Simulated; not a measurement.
# Mn2Pt2ZnPd, a composed functional: a self-consistent calculation at fixed positions

Program: an electronic-structure code (development build), plane waves with its own PAW datasets. The cell is a crystal's, with a point defect. It was generated, and needn't be a real material.

## Input

Lengths are in Å, energies in eV and positions fractional. Keys for the starting density, mixing and convergence are left out.

```yaml
crystal:
  lattice:
    - [4.265056, 0.011216, 0.002917]
    - [-2.122814, 3.69436, 0.0056]
    - [0.004677, 0.013068, 6.830092]
  atoms:
    - { symbol: Mn, position: [0.330142, 0.650687, 0.339687], spin: 4.5 }
    - { symbol: Mn, position: [0.605715, 0.261293, 0.626178], spin: 4.5 }
    - { symbol: Pt, position: [0.306375, 0.642663, 0.748009], spin: 0.0 }
    - { symbol: Pt, position: [0.660439, 0.347671, 0.24986], spin: 0.0 }
    - { symbol: Zn, position: [0.025368, 0.037564, 0.022538], spin: 0.0 }
    - { symbol: Pd, position: [0.162223, 0.082957, 0.424854], spin: 1.0 }
kpoints:
  mp_grid: { grid: [3, 3, 2], shift: [0, 0, 0] }
magnetization:
  spin_polarized: true
scf:
  occupations: { method: fermi_dirac, width: 0.1439 }
  lower_state_search: full
hamiltonian:
  pseudopotentials: { kind: paw }
  xc:
    exchange: pbe
    correlation: pbe
    exx: [{ coeff: 0.153, omega: 0.616 }, { coeff: 0.08 }]
basis:
  ecutwfc: 420
```

## Result

The hybrid ran on the mesh above. Its free energy and density were then corrected to a 5×5×3 mesh, by adding the change that a PBE run showed between the two meshes.

- Free energy: -43133.8803 eV per cell, -7188.9800 eV per atom (its zero depends on the PAW datasets)
- Valence electrons: 96
- k-points at the start of the run: 10
- Spin: collinear
- Total spin moment of the cell: about 0.4 μB

Electrons near each atom are the smooth valence density's integral over a sphere (radii in Å: Mn 1.40, Pt 1.40, Zn 1.40, Pd 1.40). The spheres may overlap, only waves up to 11 Å⁻¹ are summed, and the values aren't ionic charges. The spin moments are the program's own, from other spheres that don't overlap.

| Atom | Electrons | Spin moment, μB |
|---|---|---|
| Mn 1 | 14.76 | -3.69 |
| Mn 2 | 14.60 | 3.74 |
| Pt 3 | 16.94 | 0.10 |
| Pt 4 | 17.40 | -0.01 |
| Zn 5 | 10.93 | 0.01 |
| Pd 6 | 18.13 | 0.01 |

Long-wave Fourier components of the smooth valence density, as its integral over the cell times exp(-iG·r), in electrons:

| h k l | d, Å | Re | Im |
|---|---|---|---|
| 0 0 1 | 6.830 | -20.9 | -10.8 |
| 1 0 0 | 3.704 | -9.79 | -17.2 |
| 0 1 0 | 3.700 | -2.32 | -11.5 |
| 1 -1 0 | 3.687 | -1.89 | -5.69 |
| 0 0 2 | 3.415 | -13.1 | 6.44 |
| 1 0 1 | 3.260 | 14.8 | 4.98 |
| 0 1 1 | 3.259 | -3.78 | 4.40 |
| 1 0 -1 | 3.252 | 8.62 | 12.2 |
| 0 1 -1 | 3.248 | 9.60 | 8.05 |
| 1 -1 -1 | 3.245 | 14.5 | 15.0 |
| 1 -1 1 | 3.243 | -2.91 | -1.22 |
| 1 0 2 | 2.514 | 39.1 | 3.48 |
| 0 1 2 | 2.514 | 13.0 | -6.63 |
| 1 0 -2 | 2.507 | 0.91 | -7.33 |

This state isn't known to be the ground state.
